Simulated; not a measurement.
# Sr2SbMnO6, a composed functional: a self-consistent calculation at fixed positions

Program: an electronic-structure code (development build), plane waves with its own PAW datasets. The cell is strained, with displaced atoms. It was generated, and needn't be a real material.

## Input

Lengths are in Å, energies in eV and positions fractional. Keys for the starting density, mixing and convergence are left out.

```yaml
crystal:
  lattice:
    - [0.11551, 5.441358, -0.11316]
    - [5.815917, 0.11551, -0.192291]
    - [3.105582, 2.860744, -4.131065]
  atoms:
    - { symbol: Sr, position: [0.247873, 0.760914, 0.491771] }
    - { symbol: Sr, position: [0.763538, 0.244339, 0.485893] }
    - { symbol: Sb, position: [0.994811, 0.985504, 0.035127] }
    - { symbol: Mn, position: [0.462895, 0.485907, 0.016815] }
    - { symbol: O, position: [0.767985, 0.735105, 0.46811] }
    - { symbol: O, position: [0.228346, 0.249994, 0.54257] }
    - { symbol: O, position: [0.284746, 0.266303, 0.97772] }
    - { symbol: O, position: [0.270859, 0.812106, 0.914946] }
    - { symbol: O, position: [0.816935, 0.803026, 0.955557] }
    - { symbol: O, position: [0.815874, 0.302554, 0.933555] }
kpoints:
  mp_grid: { grid: [4, 4, 5], shift: [0.5, 0.0, 0.5] }
magnetization:
  spin_polarized: false
scf:
  occupations: { method: fermi_dirac }
  lower_state_search: "off"
hamiltonian:
  pseudopotentials: { kind: paw }
  xc: { exchange: { b88: 0.87, rpbe: 0.13 }, correlation: vwn5 }
basis:
  ecutwfc: 420
```

## Result

- Free energy: -21154.8551 eV per cell, -2115.4855 eV per atom (its zero depends on the PAW datasets)
- Energy extrapolated to zero smearing: -21154.6950 eV per cell
- Valence electrons: 86
- k-points at the start of the run: 40
- Spin: not polarised

Electrons near each atom are the smooth valence density's integral over a sphere (radii in Å: Sr 1.40, Sb 1.40, Mn 1.40, O 0.95). The spheres may overlap, only waves up to 11 Å⁻¹ are summed, and the values aren't ionic charges.

| Atom | Electrons |
|---|---|
| Sr 1 | 8.07 |
| Sr 2 | 8.05 |
| Sb 3 | 15.01 |
| Mn 4 | 14.74 |
| O 5 | 5.94 |
| O 6 | 5.75 |
| O 7 | 5.79 |
| O 8 | 5.85 |
| O 9 | 5.83 |
| O 10 | 5.75 |

Long-wave Fourier components of the smooth valence density, as the integral over the cell of the density times exp(-iG·r), in electrons:

| h k l | d, Å | Re | Im |
|---|---|---|---|
| 0 1 1 | 4.841 | 1.10 | -1.22 |
| 1 0 1 | 4.569 | 2.00 | -3.17 |
| 0 1 0 | 4.542 | 0.55 | -0.49 |
| 1 0 0 | 4.404 | 3.65 | -3.18 |
| 1 1 1 | 4.046 | 20.5 | 3.30 |
| 0 0 1 | 3.969 | 19.1 | 2.87 |
| 1 -1 0 | 3.892 | 20.3 | -0.97 |
| 1 1 2 | 2.948 | 18.4 | 3.11 |
| 0 2 1 | 2.901 | 18.6 | 5.41 |
| 1 -1 -1 | 2.802 | 18.4 | 3.79 |
| 1 -1 1 | 2.756 | 18.8 | -4.49 |
| 1 1 0 | 2.732 | 16.6 | 2.48 |
| 2 0 1 | 2.717 | 18.0 | 6.20 |
| 1 2 2 | 2.532 | -0.64 | -2.86 |

This state isn't known to be the ground state. Spin polarisation was switched off, and a magnetic state may lie much lower.
